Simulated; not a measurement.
# Ta2V6, PBEsol with spin-orbit coupling: a self-consistent calculation at fixed positions

Program: an electronic-structure code (development build), plane waves with its own PAW datasets. The cell is a known structure type with other elements put in, at an estimated volume. It was generated, and needn't be a real material.

## Input

Lengths are in Å, energies in eV and positions fractional. Keys for the starting density, mixing and convergence are left out.

```yaml
crystal:
  lattice:
    - [3.76653882, 3.76653882, 0.0]
    - [-3.76653882, 3.76653882, 0.0]
    - [1.88326891, 1.88326891, -4.18710227]
  atoms:
    - { symbol: Ta, position: [0.0, 0.5, 0.0] }
    - { symbol: Ta, position: [0.5, 0.0, 0.0] }
    - { symbol: V, position: [0.0, 0.0, 0.0], spin: 2, spin_axis: [0.37951, 0.37951, -0.84377] }
    - { symbol: V, position: [0.5, 0.5, 0.0], spin: 2, spin_axis: [0.37951, 0.37951, -0.84377] }
    - { symbol: V, position: [0.0, 0.75, 0.5], spin: 2, spin_axis: [0.37951, 0.37951, -0.84377] }
    - { symbol: V, position: [0.5, 0.25, 0.5], spin: 2, spin_axis: [0.37951, 0.37951, -0.84377] }
    - { symbol: V, position: [0.0, 0.25, 0.5], spin: 2, spin_axis: [0.37951, 0.37951, -0.84377] }
    - { symbol: V, position: [0.5, 0.75, 0.5], spin: 2, spin_axis: [0.37951, 0.37951, -0.84377] }
kpoints:
  mp_grid: { grid: [4, 4, 4], shift: [0.0, 0.5, 0.5] }
magnetization:
  noncollinear: true
  spin_orbit: true
scf:
  occupations: { method: gaussian, width: 0.1868 }
hamiltonian:
  pseudopotentials: { kind: paw_fr }
  xc: pbesol
basis:
  ecutwfc: 420
```

## Result

- Free energy: -36967.6769 eV per cell, -4620.9596 eV per atom (its zero depends on the PAW datasets)
- Energy extrapolated to zero smearing: -36967.5560 eV per cell
- Valence electrons: 104
- k-points at the start of the run: 16
- Spin: spinor wavefunctions, with every site's spin moment under 0.01 μB

Electrons near each atom are the smooth valence density's integral over a sphere (radii in Å: Ta 1.40, V 1.40). The spheres may overlap, only waves up to 11 Å⁻¹ are summed, and the values aren't ionic charges.

| Atom | Electrons |
|---|---|
| Ta 1 | 11.47 |
| Ta 2 | 11.47 |
| V 3 | 12.48 |
| V 4 | 12.48 |
| V 5 | 12.40 |
| V 6 | 12.40 |
| V 7 | 12.40 |
| V 8 | 12.40 |

Long-wave Fourier components of the smooth valence density, as its integral over the cell times exp(-iG·r), in electrons:

| h k l | d, Å | Re | Im |
|---|---|---|---|
| 0 0 1 | 4.187 | -2.35 | 0.00 |
| 1 1 0 | 3.435 | 3.07 | 0.00 |
| 1 -1 0 | 3.435 | 3.07 | 0.00 |
| 1 1 1 | 3.435 | 3.07 | 0.00 |
| 1 -1 1 | 3.435 | 3.07 | 0.00 |
| 0 2 0 | 2.663 | -3.88 | 0.00 |
| 2 0 1 | 2.663 | -3.88 | 0.00 |
| 2 0 0 | 2.247 | 47.2 | 0.00 |
| 0 2 1 | 2.247 | 47.1 | 0.00 |
| 0 2 -1 | 2.247 | 47.1 | 0.00 |
| 2 0 2 | 2.247 | 47.2 | 0.00 |
| 1 1 -1 | 2.243 | 4.29 | 0.00 |
| 1 -1 -1 | 2.243 | 4.29 | 0.00 |
| 1 1 2 | 2.243 | 4.29 | 0.00 |

This state isn't known to be the ground state.
